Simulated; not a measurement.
# Cu4Dy4, PBE: a self-consistent calculation at fixed positions

Program: an electronic-structure code (development build), plane waves with its own PAW datasets. The cell is strained, with displaced atoms. It was generated, and needn't be a real material.

## Input

Lengths are in Å, energies in eV and positions fractional. Keys for the starting density, mixing and convergence are left out.

```yaml
crystal:
  lattice:
    - [3.449827, -0.024796, -3.544748]
    - [-0.039542, 7.085204, 0.01005]
    - [3.534378, -0.014746, 3.629298]
  atoms:
    - { symbol: Cu, position: [0.969977, 0.036886, 0.009376] }
    - { symbol: Cu, position: [0.001292, 0.518905, 0.041357] }
    - { symbol: Cu, position: [0.522083, 0.972523, 0.446004] }
    - { symbol: Cu, position: [0.539109, 0.485598, 0.479916] }
    - { symbol: Dy, position: [0.95584, 0.235714, 0.484298] }
    - { symbol: Dy, position: [0.023574, 0.776263, 0.49255] }
    - { symbol: Dy, position: [0.497574, 0.23174, 0.966171] }
    - { symbol: Dy, position: [0.551442, 0.792843, 0.984548] }
kpoints:
  mp_grid: { grid: [4, 3, 4], shift: [0.5, 0.5, 0.5] }
magnetization:
  spin_polarized: true
scf:
  occupations: { method: fermi_dirac }
hamiltonian:
  pseudopotentials: { kind: paw }
  xc: pbe
basis:
  ecutwfc: 420
```

## Result

- Free energy: -68922.9735 eV per cell, -8615.3717 eV per atom (its zero depends on the PAW datasets)
- Energy extrapolated to zero smearing: -68922.6219 eV per cell
- Valence electrons: 156
- k-points at the start of the run: 24
- Spin: collinear
- Total spin moment of the cell: about -0.1 μB

Electrons near each atom are the smooth valence density's integral over a sphere (radii in Å: Cu 1.40, Dy 1.40). The spheres may overlap, only waves up to 11 Å⁻¹ are summed, and the values aren't ionic charges. The spin moments are the program's own, from other spheres that don't overlap.

| Atom | Electrons | Spin moment, μB |
|---|---|---|
| Cu 1 | 18.59 | 0.00 |
| Cu 2 | 18.30 | 0.00 |
| Cu 3 | 18.57 | 0.00 |
| Cu 4 | 18.32 | 0.00 |
| Dy 5 | 17.84 | -4.65 |
| Dy 6 | 17.81 | -4.65 |
| Dy 7 | 17.86 | 4.63 |
| Dy 8 | 17.87 | 4.63 |

Long-wave Fourier components of the smooth valence density, as its integral over the cell times exp(-iG·r), in electrons:

| h k l | d, Å | Re | Im |
|---|---|---|---|
| 0 1 0 | 7.085 | 10.9 | -1.25 |
| 0 0 1 | 5.064 | 0.17 | -10.7 |
| 1 0 0 | 4.944 | 0.42 | 16.7 |
| 0 1 -1 | 4.132 | 1.03 | -3.57 |
| 0 1 1 | 4.108 | 5.04 | -2.72 |
| 1 -1 0 | 4.074 | -4.70 | 4.28 |
| 1 1 0 | 4.036 | -0.38 | 1.01 |
| 1 0 -1 | 3.586 | 4.56 | 3.59 |
| 0 2 0 | 3.542 | 6.59 | 3.49 |
| 1 0 1 | 3.491 | 7.30 | -4.59 |
| 1 -1 -1 | 3.204 | -2.71 | -0.37 |
| 1 1 -1 | 3.196 | -15.4 | 1.24 |
| 1 -1 1 | 3.146 | 3.21 | 11.6 |
| 1 1 1 | 3.118 | -19.7 | 9.85 |

This state isn't known to be the ground state. An open f shell has many self-consistent states, and a run often ends in a higher one.
